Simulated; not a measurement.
# Sn4O8, a composed functional: a self-consistent calculation at fixed positions

Program: an electronic-structure code (development build), plane waves with its own PAW datasets. The cell is a known structure type with other elements put in, at an estimated volume, with no exact symmetry. It was generated, and needn't be a real material.

## Input

Lengths are in Å, energies in eV and positions fractional. Keys for the starting density, mixing and convergence are left out.

```yaml
crystal:
  lattice:
    - [4.74617987, 0.06811731, 0.14377981]
    - [0.06811731, 4.72266894, 0.18542173]
    - [0.19339521, 0.24940641, 6.46594202]
  atoms:
    - { symbol: Sn, position: [0.00077, 0.016757, 0.999097] }
    - { symbol: Sn, position: [0.010725, 0.988401, 0.50855] }
    - { symbol: Sn, position: [0.516484, 0.51445, 0.269184] }
    - { symbol: Sn, position: [0.505296, 0.50704, 0.745711] }
    - { symbol: O, position: [0.306507, 0.318662, 0.974623] }
    - { symbol: O, position: [0.315437, 0.29739, 0.494213] }
    - { symbol: O, position: [0.234242, 0.808655, 0.256334] }
    - { symbol: O, position: [0.201275, 0.817606, 0.760917] }
    - { symbol: O, position: [0.738701, 0.701997, 0.990135] }
    - { symbol: O, position: [0.697019, 0.690512, 0.482225] }
    - { symbol: O, position: [0.825962, 0.200948, 0.249765] }
    - { symbol: O, position: [0.802958, 0.184558, 0.73612] }
kpoints:
  mp_grid: { grid: [4, 4, 3], shift: [0.5, 0.0, 0.0] }
magnetization:
  spin_polarized: false
scf:
  occupations: { method: fermi_dirac }
  lower_state_search: "off"
hamiltonian:
  pseudopotentials: { kind: paw }
  xc: { exchange: { rpbe: 0.21, rpw86: 0.79 }, correlation: lyp }
basis:
  ecutwfc: 420
```

## Result

- Free energy: -28826.1850 eV per cell, -2402.1821 eV per atom (its zero depends on the PAW datasets)
- Energy extrapolated to zero smearing: -28826.1850 eV per cell
- Valence electrons: 104
- k-points at the start of the run: 24
- Spin: not polarised

Electrons near each atom are the smooth valence density's integral over a sphere (radii in Å: Sn 1.40, O 0.95). The spheres may overlap, only waves up to 11 Å⁻¹ are summed, and the values aren't ionic charges.

| Atom | Electrons |
|---|---|
| Sn 1 | 12.71 |
| Sn 2 | 12.67 |
| Sn 3 | 12.98 |
| Sn 4 | 12.79 |
| O 5 | 5.80 |
| O 6 | 5.81 |
| O 7 | 5.81 |
| O 8 | 5.84 |
| O 9 | 5.74 |
| O 10 | 5.86 |
| O 11 | 5.79 |
| O 12 | 5.83 |

Long-wave Fourier components of the smooth valence density, as its integral over the cell times exp(-iG·r), in electrons:

| h k l | d, Å | Re | Im |
|---|---|---|---|
| 0 0 1 | 6.443 | -2.06 | 1.16 |
| 1 0 0 | 4.739 | 0.24 | 0.48 |
| 0 1 0 | 4.711 | 0.51 | 1.02 |
| 0 1 1 | 3.949 | 2.15 | 0.26 |
| 1 0 1 | 3.929 | 4.03 | 0.94 |
| 1 0 -1 | 3.715 | 1.94 | -0.58 |
| 0 1 -1 | 3.671 | -0.15 | -1.81 |
| 1 1 0 | 3.384 | 38.4 | -3.88 |
| 1 -1 0 | 3.299 | 38.4 | -0.54 |
| 0 0 2 | 3.221 | -0.08 | 4.43 |
| 1 1 1 | 3.123 | -5.49 | 1.37 |
| 1 -1 -1 | 2.952 | -2.01 | 0.14 |
| 1 -1 1 | 2.921 | -0.09 | 2.92 |
| 1 1 -1 | 2.883 | 1.29 | 0.22 |

This state isn't known to be the ground state.
